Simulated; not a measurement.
# Pb4Al8O16Ge, a composed functional: a self-consistent calculation at fixed positions

Program: an electronic-structure code (development build), plane waves with its own PAW datasets. The cell is a crystal's, with a point defect. It was generated, and needn't be a real material.

## Input

Lengths are in Å, energies in eV and positions fractional. Keys for the starting density, mixing and convergence are left out.

```yaml
crystal:
  lattice:
    - [-8.496515, -0.00504, 5.0817]
    - [8.462674, -0.015559, 5.025245]
    - [-0.011331, 4.597194, 2.517357]
  atoms:
    - { symbol: Pb, position: [0.856364, 0.108998, 0.047689] }
    - { symbol: Pb, position: [0.359398, 0.6049, 0.070233] }
    - { symbol: Pb, position: [0.632692, 0.390332, 0.936966] }
    - { symbol: Pb, position: [0.129822, 0.888242, 0.949903] }
    - { symbol: Al, position: [0.168394, 0.217391, 0.342001] }
    - { symbol: Al, position: [0.649284, 0.696272, 0.335628] }
    - { symbol: Al, position: [0.378992, 0.319373, 0.662477] }
    - { symbol: Al, position: [0.885063, 0.820394, 0.652185] }
    - { symbol: Al, position: [0.959525, 0.409202, 0.339063] }
    - { symbol: Al, position: [0.460284, 0.914305, 0.328328] }
    - { symbol: Al, position: [0.572032, 0.116241, 0.664537] }
    - { symbol: Al, position: [0.08171, 0.634191, 0.649591] }
    - { symbol: O, position: [0.979229, 0.019062, 0.391976] }
    - { symbol: O, position: [0.478882, 0.519292, 0.392903] }
    - { symbol: O, position: [0.225398, 0.174006, 0.589878] }
    - { symbol: O, position: [0.71639, 0.670695, 0.605161] }
    - { symbol: O, position: [0.778835, 0.219007, 0.361123] }
    - { symbol: O, position: [0.283155, 0.720667, 0.374508] }
    - { symbol: O, position: [0.910523, 0.455393, 0.642528] }
    - { symbol: O, position: [0.414828, 0.961052, 0.611513] }
    - { symbol: O, position: [0.320702, 0.326093, 0.9859] }
    - { symbol: O, position: [0.80853, 0.806539, 0.004923] }
    - { symbol: O, position: [0.563316, 0.060145, 0.986734] }
    - { symbol: O, position: [0.071308, 0.581096, 0.987654] }
    - { symbol: O, position: [0.096496, 0.355941, 0.368883] }
    - { symbol: O, position: [0.598973, 0.84227, 0.395112] }
    - { symbol: O, position: [0.547931, 0.300752, 0.61412] }
    - { symbol: O, position: [0.04133, 0.799289, 0.634749] }
    - { symbol: Ge, position: [0.832959, 0.076079, 0.63441] }
kpoints:
  mp_grid: { grid: [3, 3, 4], shift: [0.0, 0.0, 0.0] }
magnetization:
  spin_polarized: false
scf:
  occupations: { method: fermi_dirac }
  lower_state_search: "off"
hamiltonian:
  pseudopotentials: { kind: paw }
  xc: { exchange: r2scan, correlation: pbesol }
basis:
  ecutwfc: 500
```

## Result

- Free energy: -65535.3338 eV per cell, -2259.8391 eV per atom (its zero depends on the PAW datasets)
- Energy extrapolated to zero smearing: -65535.2813 eV per cell
- Valence electrons: 190
- k-points at the start of the run: 19
- Spin: not polarised

Electrons near each atom are the smooth valence density's integral over a sphere (radii in Å: Pb 1.40, Al 1.40, O 0.95, Ge 1.40). The spheres may overlap, only waves up to 11 Å⁻¹ are summed, and the values aren't ionic charges.

| Atom | Electrons |
|---|---|
| Pb 1 | 12.14 |
| Pb 2 | 11.85 |
| Pb 3 | 11.84 |
| Pb 4 | 11.82 |
| Al 5 | 4.85 |
| Al 6 | 5.29 |
| Al 7 | 5.09 |
| Al 8 | 5.18 |
| Al 9 | 4.41 |
| Al 10 | 4.73 |
| Al 11 | 4.58 |
| Al 12 | 4.37 |
| O 13 | 5.91 |
| O 14 | 5.96 |
| O 15 | 5.97 |
| O 16 | 5.89 |
| O 17 | 5.87 |
| O 18 | 5.87 |
| O 19 | 5.85 |
| O 20 | 5.91 |
| O 21 | 5.92 |
| O 22 | 5.91 |
| O 23 | 5.98 |
| O 24 | 5.89 |
| O 25 | 5.91 |
| O 26 | 5.81 |
| O 27 | 5.86 |
| O 28 | 5.94 |
| Ge 29 | 13.36 |

Long-wave Fourier components of the smooth valence density, as the integral over the cell of the density times exp(-iG·r), in electrons:

| h k l | d, Å | Re | Im |
|---|---|---|---|
| 1 -1 0 | 8.479 | 2.66 | 13.4 |
| 1 0 0 | 7.880 | 5.12 | 11.7 |
| 0 1 0 | 7.846 | 10.5 | -4.89 |
| 1 0 1 | 5.009 | -11.6 | -1.02 |
| 0 1 1 | 4.996 | -2.66 | 12.0 |
| 2 -1 0 | 4.779 | -11.0 | 5.54 |
| 1 -2 0 | 4.756 | -6.65 | 9.87 |
| 0 0 1 | 4.602 | -1.32 | 9.20 |
| 1 1 0 | 4.437 | 31.4 | 16.1 |
| 1 1 1 | 4.422 | 9.10 | 14.2 |
| 2 -2 0 | 4.240 | -8.33 | -3.91 |
| 1 -1 1 | 4.047 | 27.8 | -7.88 |
| 1 -1 -1 | 4.043 | -32.1 | -7.35 |
| 2 0 0 | 3.940 | -1.07 | 5.18 |

This state isn't known to be the ground state.
